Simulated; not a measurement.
# Au3In2La3, r2SCAN: a self-consistent calculation at fixed positions

Program: an electronic-structure code (development build), plane waves with its own PAW datasets. The cell is a crystal's, with a point defect. It was generated, and needn't be a real material.

## Input

Lengths are in Å, energies in eV and positions fractional. Keys for the starting density, mixing and convergence are left out.

```yaml
crystal:
  lattice:
    - [7.840795, 0.01293, -0.02046]
    - [-3.909199, 6.827233, 0.021091]
    - [-0.011426, 0.007004, 4.386005]
  atoms:
    - { symbol: Au, position: [0.982993, 0.040124, 0.507182] }
    - { symbol: In, position: [0.761544, 0.748135, 0.996766] }
    - { symbol: In, position: [0.986115, 0.230205, 0.029003] }
    - { symbol: Au, position: [0.341091, 0.662779, 0.997542] }
    - { symbol: Au, position: [0.633166, 0.315655, 0.001711] }
    - { symbol: La, position: [0.591048, 0.008761, 0.49101] }
    - { symbol: La, position: [0.422472, 0.454413, 0.470116] }
    - { symbol: La, position: [0.018192, 0.595449, 0.548914] }
kpoints:
  mp_grid: { grid: [3, 3, 4], shift: [0.5, 0.5, 0.5] }
magnetization:
  spin_polarized: false
scf:
  occupations: { method: fermi_dirac, width: 0.0122 }
  lower_state_search: "off"
hamiltonian:
  pseudopotentials: { kind: paw }
  xc: r2scan
basis:
  ecutwfc: 500
```

## Result

- Free energy: -69513.0952 eV per cell, -8689.1369 eV per atom (its zero depends on the PAW datasets)
- Energy extrapolated to zero smearing: -69513.0935 eV per cell
- Valence electrons: 116
- k-points at the start of the run: 18
- Spin: not polarised

Electrons near each atom are the smooth valence density's integral over a sphere (radii in Å: Au 1.40, In 1.40, La 1.40). The spheres may overlap, only waves up to 11 Å⁻¹ are summed, and the values aren't ionic charges.

| Atom | Electrons |
|---|---|
| Au 1 | 17.95 |
| In 2 | 11.49 |
| In 3 | 11.59 |
| Au 4 | 17.96 |
| Au 5 | 17.87 |
| La 6 | 8.15 |
| La 7 | 8.19 |
| La 8 | 8.12 |

Long-wave Fourier components of the smooth valence density, as its integral over the cell times exp(-iG·r), in electrons:

| h k l | d, Å | Re | Im |
|---|---|---|---|
| 0 1 0 | 6.834 | -4.76 | -3.33 |
| 1 0 0 | 6.811 | 2.14 | 12.3 |
| 1 -1 0 | 6.791 | 6.72 | 18.4 |
| 0 0 1 | 4.386 | 15.8 | -0.46 |
| 1 1 0 | 3.945 | 29.7 | 4.80 |
| 1 -2 0 | 3.933 | 21.9 | 6.93 |
| 2 -1 0 | 3.920 | 34.2 | 16.6 |
| 0 1 1 | 3.696 | -24.1 | 1.32 |
| 1 -1 -1 | 3.695 | -13.5 | 2.96 |
| 1 0 -1 | 3.692 | -16.9 | 5.04 |
| 0 1 -1 | 3.686 | -17.8 | 2.00 |
| 1 0 1 | 3.683 | -16.8 | 8.53 |
| 1 -1 1 | 3.674 | -9.14 | 0.03 |
| 0 2 0 | 3.417 | -9.41 | -13.1 |

This state isn't known to be the ground state.
